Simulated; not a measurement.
# AgZnTi3Pd5, r2SCAN: a self-consistent calculation at fixed positions

Program: an electronic-structure code (development build), plane waves with its own PAW datasets. The cell is a stack of two films. It was generated, and needn't be a real material.

## Input

Lengths are in Å, energies in eV and positions fractional. Keys for the starting density, mixing and convergence are left out.

```yaml
crystal:
  lattice:
    - [3.891364, -0.044794, 0.04028]
    - [-0.037215, 3.215625, -0.017064]
    - [0.137365, -0.070042, 12.802506]
  atoms:
    - { symbol: Ag, position: [0.891061, 0.947153, 0.092128], spin: 0.0 }
    - { symbol: Zn, position: [0.40375, 0.455176, 0.095979], spin: 0.0 }
    - { symbol: Ti, position: [0.054776, 0.139179, 0.55107], spin: 1.0 }
    - { symbol: Ti, position: [0.049634, 0.128337, 0.361313], spin: -1.0 }
    - { symbol: Pd, position: [0.557216, 0.656974, 0.644822], spin: -1.0 }
    - { symbol: Pd, position: [0.557778, 0.626761, 0.270848], spin: -1.0 }
    - { symbol: Pd, position: [0.567245, 0.641751, 0.455595], spin: 1.0 }
    - { symbol: Pd, position: [0.048488, 0.142791, 0.734844], spin: -1.0 }
    - { symbol: Pd, position: [0.061241, 0.127802, 0.925409], spin: 1.0 }
    - { symbol: Ti, position: [0.562, 0.626756, 0.829251], spin: -1.0 }
kpoints:
  mp_grid: { grid: [5, 6, 2], shift: [0.5, 0.5, 0.0] }
magnetization:
  spin_polarized: true
scf:
  occupations: { method: fermi_dirac, width: 0.0496 }
hamiltonian:
  pseudopotentials: { kind: paw }
  xc: r2scan
basis:
  ecutwfc: 500
```

## Result

- Free energy: -53371.8771 eV per cell, -5337.1877 eV per atom (its zero depends on the PAW datasets)
- Energy extrapolated to zero smearing: -53371.8476 eV per cell
- Valence electrons: 157
- k-points at the start of the run: 30
- Spin: collinear
- Total spin moment of the cell: about -1.4 μB

Electrons near each atom are the smooth valence density's integral over a sphere (radii in Å: Ag 1.40, Zn 1.40, Ti 1.40, Pd 1.40). The spheres may overlap, only waves up to 11 Å⁻¹ are summed, and the values aren't ionic charges. The spin moments are the program's own, from other spheres that don't overlap.

| Atom | Electrons | Spin moment, μB |
|---|---|---|
| Ag 1 | 18.44 | 0.00 |
| Zn 2 | 11.52 | 0.00 |
| Ti 3 | 11.11 | -0.26 |
| Ti 4 | 10.89 | -0.63 |
| Pd 5 | 17.66 | 0.00 |
| Pd 6 | 17.53 | 0.02 |
| Pd 7 | 17.73 | -0.01 |
| Pd 8 | 17.65 | -0.04 |
| Pd 9 | 17.58 | 0.00 |
| Ti 10 | 10.86 | -0.07 |

Long-wave Fourier components of the smooth valence density, as its integral over the cell times exp(-iG·r), in electrons:

| h k l | d, Å | Re | Im |
|---|---|---|---|
| 0 0 1 | 12.800 | -3.72 | 5.20 |
| 0 0 2 | 6.400 | -0.52 | -6.01 |
| 0 0 3 | 4.267 | 4.18 | -13.9 |
| 1 0 0 | 3.890 | -0.42 | 7.67 |
| 1 0 1 | 3.744 | 24.7 | 8.37 |
| 1 0 -1 | 3.700 | 10.7 | -16.0 |
| 1 0 2 | 3.355 | 14.9 | 1.75 |
| 1 0 -2 | 3.294 | 4.95 | -5.40 |
| 0 1 0 | 3.215 | 2.12 | 6.04 |
| 0 0 4 | 3.200 | -10.6 | -5.23 |
| 0 1 -1 | 3.126 | 1.82 | -17.5 |
| 0 1 1 | 3.110 | 22.6 | -2.64 |
| 1 0 3 | 2.905 | 9.61 | -9.52 |
| 0 1 -2 | 2.885 | 1.82 | -4.28 |

This state isn't known to be the ground state.
